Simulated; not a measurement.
# C3PdSr2LaCoO3, r2SCAN: a self-consistent calculation at fixed positions

Program: an electronic-structure code (development build), plane waves with its own PAW datasets. The cell is a stack of two films. It was generated, and needn't be a real material.

## Input

Lengths are in Å, energies in eV and positions fractional. Keys for the starting density, mixing and convergence are left out.

```yaml
crystal:
  lattice:
    - [3.627412, -0.048326, 0.075251]
    - [0.051244, -3.73206, -0.031317]
    - [0.220129, 0.086394, 10.778188]
  atoms:
    - { symbol: C, position: [0.937008, 0.519406, 0.287177] }
    - { symbol: Pd, position: [0.924135, 0.02837, 0.291575], spin: 1.0 }
    - { symbol: C, position: [0.92886, 0.032898, 0.102867] }
    - { symbol: C, position: [0.918268, 0.017717, 0.476036] }
    - { symbol: Sr, position: [0.419325, 0.53569, 0.461232] }
    - { symbol: Sr, position: [0.40985, 0.518695, 0.118181] }
    - { symbol: La, position: [0.098437, 0.004712, 0.899202] }
    - { symbol: Co, position: [0.58265, 0.509822, 0.716421], spin: -3.0 }
    - { symbol: O, position: [0.610404, 0.000343, 0.716784] }
    - { symbol: O, position: [0.103995, 0.488055, 0.715105] }
    - { symbol: O, position: [0.602007, 0.494774, 0.898641] }
kpoints:
  mp_grid: { grid: [5, 5, 2], shift: [0.5, 0.0, 0.0] }
magnetization:
  spin_polarized: true
scf:
  occupations: { method: cold, width: 0.1919 }
hamiltonian:
  pseudopotentials: { kind: paw }
  xc: r2scan
basis:
  ecutwfc: 500
```

## Result

- Free energy: -27947.2075 eV per cell, -2540.6552 eV per atom (its zero depends on the PAW datasets)
- Energy extrapolated to zero smearing: -27947.2101 eV per cell
- Valence electrons: 96
- k-points at the start of the run: 26
- Spin: collinear
- Total spin moment of the cell: about -5.9 μB

Electrons near each atom are the smooth valence density's integral over a sphere (radii in Å: C 1.06, Pd 1.40, Sr 1.40, La 1.40, Co 1.39, O 0.95). The spheres may overlap, only waves up to 11 Å⁻¹ are summed, and the values aren't ionic charges. The spin moments are the program's own, from other spheres that don't overlap.

| Atom | Electrons | Spin moment, μB |
|---|---|---|
| C 1 | 4.01 | 0.00 |
| Pd 2 | 18.38 | -0.18 |
| C 3 | 3.77 | -0.57 |
| C 4 | 3.56 | -0.99 |
| Sr 5 | 8.25 | -0.10 |
| Sr 6 | 8.38 | -0.05 |
| La 7 | 8.36 | -0.04 |
| Co 8 | 17.93 | -1.99 |
| O 9 | 5.68 | -0.24 |
| O 10 | 5.74 | -0.25 |
| O 11 | 5.73 | -0.14 |

Long-wave Fourier components of the smooth valence density, as its integral over the cell times exp(-iG·r), in electrons:

| h k l | d, Å | Re | Im |
|---|---|---|---|
| 0 0 1 | 10.770 | -1.39 | 5.19 |
| 0 0 2 | 5.385 | -24.9 | 4.72 |
| 0 1 0 | 3.731 | -8.46 | -0.84 |
| 1 0 0 | 3.624 | -1.77 | 10.6 |
| 0 0 3 | 3.590 | 10.4 | -9.87 |
| 0 1 -1 | 3.544 | 2.82 | 18.8 |
| 0 1 1 | 3.506 | -0.81 | -20.1 |
| 1 0 1 | 3.479 | -1.84 | -25.0 |
| 1 0 -1 | 3.393 | 1.40 | 18.8 |
| 0 1 -2 | 3.092 | 0.87 | -8.75 |
| 1 0 2 | 3.066 | -4.34 | -1.22 |
| 0 1 2 | 3.042 | 2.87 | 11.8 |
| 1 0 -2 | 2.950 | -0.68 | -21.9 |
| 0 0 4 | 2.692 | 11.7 | 10.9 |

This state isn't known to be the ground state.
